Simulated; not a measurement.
# ScMn4Al8, r2SCAN: a self-consistent calculation at fixed positions

Program: an electronic-structure code (development build), plane waves with its own PAW datasets. The cell is a slab in vacuum. It was generated, and needn't be a real material.

## Input

Lengths are in Å, energies in eV and positions fractional. Keys for the starting density, mixing and convergence are left out.

```yaml
crystal:
  lattice:
    - [6.687966, 0.0, 0.0]
    - [-2.844327, -9.366018, 0.0]
    - [0.0, 0.0, 19.32295516]
  atoms:
    - { symbol: Sc, position: [0.041348, 0.933777, 0.44746601] }
    - { symbol: Mn, position: [0.521039, 0.938569, 0.44899639] }
    - { symbol: Mn, position: [0.033231, 0.441707, 0.44773554] }
    - { symbol: Mn, position: [0.582681, 0.752583, 0.52285513] }
    - { symbol: Mn, position: [0.090298, 0.247898, 0.52577335] }
    - { symbol: Al, position: [0.268912, 0.697705, 0.45760045] }
    - { symbol: Al, position: [0.314541, 0.884804, 0.56010869] }
    - { symbol: Al, position: [0.801158, 0.17278, 0.43989131] }
    - { symbol: Al, position: [0.85407, 0.626631, 0.48958612] }
    - { symbol: Al, position: [0.773999, 0.025742, 0.55516016] }
    - { symbol: Al, position: [0.760601, 0.352, 0.55569869] }
    - { symbol: Al, position: [0.395504, 0.471411, 0.50041608] }
    - { symbol: Al, position: [0.394437, 0.14456, 0.50170854] }
kpoints:
  mp_grid: { grid: [3, 2, 1], shift: [0.0, 0.0, 0.0] }
magnetization:
  spin_polarized: false
scf:
  occupations: { method: methfessel_paxton, width: 0.0505 }
  lower_state_search: "off"
hamiltonian:
  pseudopotentials: { kind: paw }
  xc: r2scan
efield:
  axis: 3
  dipole_correction: true
  amplitude: 0.193
basis:
  ecutwfc: 500
```

## Result

- Free energy: -22064.4676 eV per cell, -1697.2667 eV per atom (its zero depends on the PAW datasets)
- Energy extrapolated to zero smearing: -22064.4687 eV per cell
- Valence electrons: 95
- k-points at the start of the run: 4
- Spin: not polarised

Electrons near each atom are the smooth valence density's integral over a sphere (radii in Å: Sc 1.40, Mn 1.40, Al 1.40). The spheres may overlap, only waves up to 11 Å⁻¹ are summed, and the values aren't ionic charges.

| Atom | Electrons |
|---|---|
| Sc 1 | 9.30 |
| Mn 2 | 14.52 |
| Mn 3 | 14.35 |
| Mn 4 | 14.46 |
| Mn 5 | 14.39 |
| Al 6 | 2.26 |
| Al 7 | 1.97 |
| Al 8 | 2.10 |
| Al 9 | 1.97 |
| Al 10 | 1.94 |
| Al 11 | 1.78 |
| Al 12 | 1.90 |
| Al 13 | 2.01 |

Long-wave Fourier components of the smooth valence density, as its integral over the cell times exp(-iG·r), in electrons:

| h k l | d, Å | Re | Im |
|---|---|---|---|
| 0 0 1 | 19.323 | -89.9 | -7.44 |
| 0 0 2 | 9.662 | 76.2 | 13.4 |
| 0 1 0 | 9.366 | 10.1 | 3.14 |
| 0 1 1 | 8.428 | -7.59 | -4.89 |
| 0 1 -1 | 8.428 | -11.0 | -1.21 |
| 0 1 2 | 6.725 | 3.92 | 6.21 |
| 0 1 -2 | 6.725 | 10.3 | -0.70 |
| 0 0 3 | 6.441 | -57.3 | -16.8 |
| 1 0 0 | 6.399 | 6.43 | -2.83 |
| 1 -1 0 | 6.187 | -6.74 | 31.1 |
| 1 0 1 | 6.075 | -7.10 | -0.21 |
| 1 0 -1 | 6.075 | -4.71 | 5.81 |
| 1 -1 1 | 5.893 | 5.34 | -23.1 |
| 1 -1 -1 | 5.893 | 5.77 | -37.0 |

This state isn't known to be the ground state.
